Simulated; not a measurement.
# Pb, a composed functional: a self-consistent calculation at fixed positions

Program: an electronic-structure code (development build), plane waves with its own PAW datasets. The cell is a known structure type with other elements put in, then strained and with its atoms displaced. It was generated, and needn't be a real material.

## Input

Lengths are in Å, energies in eV and positions fractional. Keys for the starting density, mixing and convergence are left out.

```yaml
crystal:
  lattice:
    - [-2.187387, 2.168283, 1.788723]
    - [2.197891, -2.168651, 1.801927]
    - [2.146476, 2.12774, -1.78917]
  atoms:
    - { symbol: Pb, position: [0.004977, 0.997932, 0.990467] }
kpoints:
  mp_grid: { grid: [6, 6, 6], shift: [0.0, 0.0, 0.5] }
magnetization:
  spin_polarized: false
scf:
  occupations: { method: fermi_dirac }
  lower_state_search: "off"
hamiltonian:
  pseudopotentials: { kind: paw }
  xc: { exchange: r2scan, correlation: pbe }
basis:
  ecutwfc: 500
```

## Result

- Free energy: -11918.9464 eV per cell, -11918.9464 eV per atom (its zero depends on the PAW datasets)
- Energy extrapolated to zero smearing: -11918.9347 eV per cell
- Valence electrons: 14
- k-points at the start of the run: 108
- Spin: not polarised

Electrons near each atom are the smooth valence density's integral over a sphere (radii in Å: Pb 1.40). The spheres may overlap, only waves up to 11 Å⁻¹ are summed, and the values aren't ionic charges.

| Atom | Electrons |
|---|---|
| Pb 1 | 11.91 |

Long-wave Fourier components of the smooth valence density, as its integral over the cell times exp(-iG·r), in electrons:

| h k l | d, Å | Re | Im |
|---|---|---|---|
| 1 -1 0 | 3.084 | 7.68 | -0.34 |
| 0 0 1 | 3.026 | 7.49 | 0.45 |
| 0 1 0 | 2.776 | 6.84 | 0.09 |
| 1 0 -1 | 2.760 | 6.76 | -0.62 |
| 0 1 -1 | 2.755 | 6.77 | -0.32 |
| 1 0 0 | 2.755 | 6.77 | -0.21 |
| 1 -1 -1 | 2.172 | 4.89 | -0.51 |
| 1 -1 1 | 2.148 | 4.83 | 0.08 |
| 1 1 -1 | 1.795 | 3.49 | -0.27 |
| 1 -2 0 | 1.720 | 3.21 | -0.18 |
| 2 -1 -1 | 1.712 | 3.15 | -0.43 |
| 1 -2 1 | 1.709 | 3.16 | 0.01 |
| 2 -1 0 | 1.705 | 3.14 | -0.24 |
| 0 1 1 | 1.699 | 3.11 | 0.23 |

This state isn't known to be the ground state.
